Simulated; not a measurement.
# Mn4Ti2, a composed functional: a self-consistent calculation at fixed positions

Program: an electronic-structure code (development build), plane waves with its own PAW datasets. The cell is a known structure type with other elements put in, at an estimated volume. It was generated, and needn't be a real material.

## Input

Lengths are in Å, energies in eV and positions fractional. Keys for the starting density, mixing and convergence are left out.

```yaml
crystal:
  lattice:
    - [0.0, 3.418151, 3.418151]
    - [3.418151, 0.0, 3.418151]
    - [3.418151, 3.418151, 0.0]
  atoms:
    - { symbol: Mn, position: [0.625, 0.625, 0.625] }
    - { symbol: Mn, position: [0.125, 0.625, 0.625] }
    - { symbol: Mn, position: [0.625, 0.625, 0.125] }
    - { symbol: Mn, position: [0.625, 0.125, 0.625] }
    - { symbol: Ti, position: [0.0, 0.0, 0.0] }
    - { symbol: Ti, position: [0.25, 0.25, 0.25] }
kpoints:
  mp_grid: { grid: [3, 3, 3], shift: [0, 0, 0] }
magnetization:
  spin_polarized: false
scf:
  occupations: { method: fermi_dirac, width: 0.0411 }
hamiltonian:
  pseudopotentials: { kind: paw }
  xc:
    exchange: pbe
    correlation: pbe
    exx: { coeff: 0.441, omega: 0.14 }
basis:
  ecutwfc: 420
```

## Result

The hybrid ran on the mesh above. Its free energy and density were then corrected to a 5×5×5 mesh, by adding the change that a PBE run showed between the two meshes.

- Free energy: -20574.4529 eV per cell, -3429.0755 eV per atom (its zero depends on the PAW datasets)
- Valence electrons: 84
- k-points at the start of the run: 4
- Spin: not polarised

Electrons near each atom are the smooth valence density's integral over a sphere (radii in Å: Mn 1.40, Ti 1.40). The spheres may overlap, only waves up to 11 Å⁻¹ are summed, and the values aren't ionic charges.

| Atom | Electrons |
|---|---|
| Mn 1 | 15.09 |
| Mn 2 | 15.09 |
| Mn 3 | 15.09 |
| Mn 4 | 15.09 |
| Ti 5 | 10.81 |
| Ti 6 | 10.81 |

Long-wave Fourier components of the smooth valence density, as the integral over the cell of the density times exp(-iG·r), in electrons:

| h k l | d, Å | Re | Im |
|---|---|---|---|
| 0 0 1 | 3.947 | -8.30 | 8.30 |
| 0 1 0 | 3.947 | -8.30 | 8.30 |
| 1 0 0 | 3.947 | -8.30 | 8.30 |
| 1 1 1 | 3.947 | -8.30 | -8.30 |
| 0 1 -1 | 2.417 | 11.6 | 0.00 |
| 1 0 -1 | 2.417 | 11.6 | 0.00 |
| 1 1 2 | 2.417 | 11.6 | 0.00 |
| 1 -1 0 | 2.417 | 11.6 | 0.00 |
| 1 2 1 | 2.417 | 11.6 | 0.00 |
| 2 1 1 | 2.417 | 11.6 | 0.00 |
| 0 1 2 | 2.061 | 15.7 | 15.7 |
| 0 2 1 | 2.061 | 15.7 | 15.7 |
| 1 0 2 | 2.061 | 15.7 | 15.7 |
| 1 1 -1 | 2.061 | 15.7 | -15.7 |

This state isn't known to be the ground state. Spin polarisation was switched off, and a magnetic state may lie much lower.
